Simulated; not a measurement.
# Cm2Cl6, PBE: a self-consistent calculation at fixed positions

Program: an electronic-structure code (development build), plane waves with its own PAW datasets. The cell is a crystal's, with a point defect. It was generated, and needn't be a real material.

## Input

Lengths are in Å, energies in eV and positions fractional. Keys for the starting density, mixing and convergence are left out.

```yaml
crystal:
  lattice:
    - [3.695202, 6.400234, 0.009088]
    - [-3.695064, 6.400154, 0.017381]
    - [-0.004706, 0.008673, 4.212435]
  atoms:
    - { symbol: Cm, position: [0.27517, 0.35268, 0.213872] }
    - { symbol: Cl, position: [0.674051, 0.669799, 0.703264] }
    - { symbol: Cl, position: [0.358283, 0.933836, 0.211374] }
    - { symbol: Cl, position: [0.072193, 0.280228, 0.814378] }
    - { symbol: Cl, position: [0.671172, 0.40198, 0.222474] }
    - { symbol: Cl, position: [0.597963, 0.132904, 0.76533] }
    - { symbol: Cm, position: [0.859783, 0.707425, 0.291711] }
    - { symbol: Cl, position: [0.294663, 0.630689, 0.728152] }
kpoints:
  mp_grid: { grid: [3, 3, 4], shift: [0.0, 0.0, 0.0] }
magnetization:
  spin_polarized: false
scf:
  occupations: { method: fermi_dirac }
  lower_state_search: "off"
hamiltonian:
  pseudopotentials: { kind: paw }
  xc: pbe
basis:
  ecutwfc: 420
```

## Result

- Free energy: -38866.0623 eV per cell, -4858.2578 eV per atom (its zero depends on the PAW datasets)
- Energy extrapolated to zero smearing: -38865.4735 eV per cell
- Valence electrons: 78
- k-points at the start of the run: 19
- Spin: not polarised

Electrons near each atom are the smooth valence density's integral over a sphere (radii in Å: Cm 1.40, Cl 1.28). The spheres may overlap, only waves up to 11 Å⁻¹ are summed, and the values aren't ionic charges.

| Atom | Electrons |
|---|---|
| Cm 1 | 15.45 |
| Cl 2 | 6.35 |
| Cl 3 | 6.15 |
| Cl 4 | 6.23 |
| Cl 5 | 6.13 |
| Cl 6 | 6.17 |
| Cm 7 | 15.57 |
| Cl 8 | 6.14 |

Long-wave Fourier components of the smooth valence density, as its integral over the cell times exp(-iG·r), in electrons:

| h k l | d, Å | Re | Im |
|---|---|---|---|
| 1 0 0 | 6.400 | -3.44 | -2.34 |
| 1 1 0 | 6.400 | -22.7 | 7.34 |
| 0 1 0 | 6.400 | -16.7 | 0.65 |
| 0 0 1 | 4.212 | 1.93 | -14.9 |
| 2 1 0 | 3.695 | -4.45 | -1.16 |
| 1 -1 0 | 3.695 | 10.9 | -3.53 |
| 1 2 0 | 3.695 | 6.11 | -7.61 |
| 1 1 1 | 3.525 | 6.90 | 12.4 |
| 0 1 1 | 3.525 | 1.85 | -1.87 |
| 1 0 1 | 3.519 | -3.55 | -9.45 |
| 1 0 -1 | 3.518 | 0.94 | -2.36 |
| 0 1 -1 | 3.512 | -0.74 | -14.7 |
| 1 1 -1 | 3.512 | -6.13 | -14.0 |
| 2 0 0 | 3.200 | -16.5 | 5.98 |

This state isn't known to be the ground state.
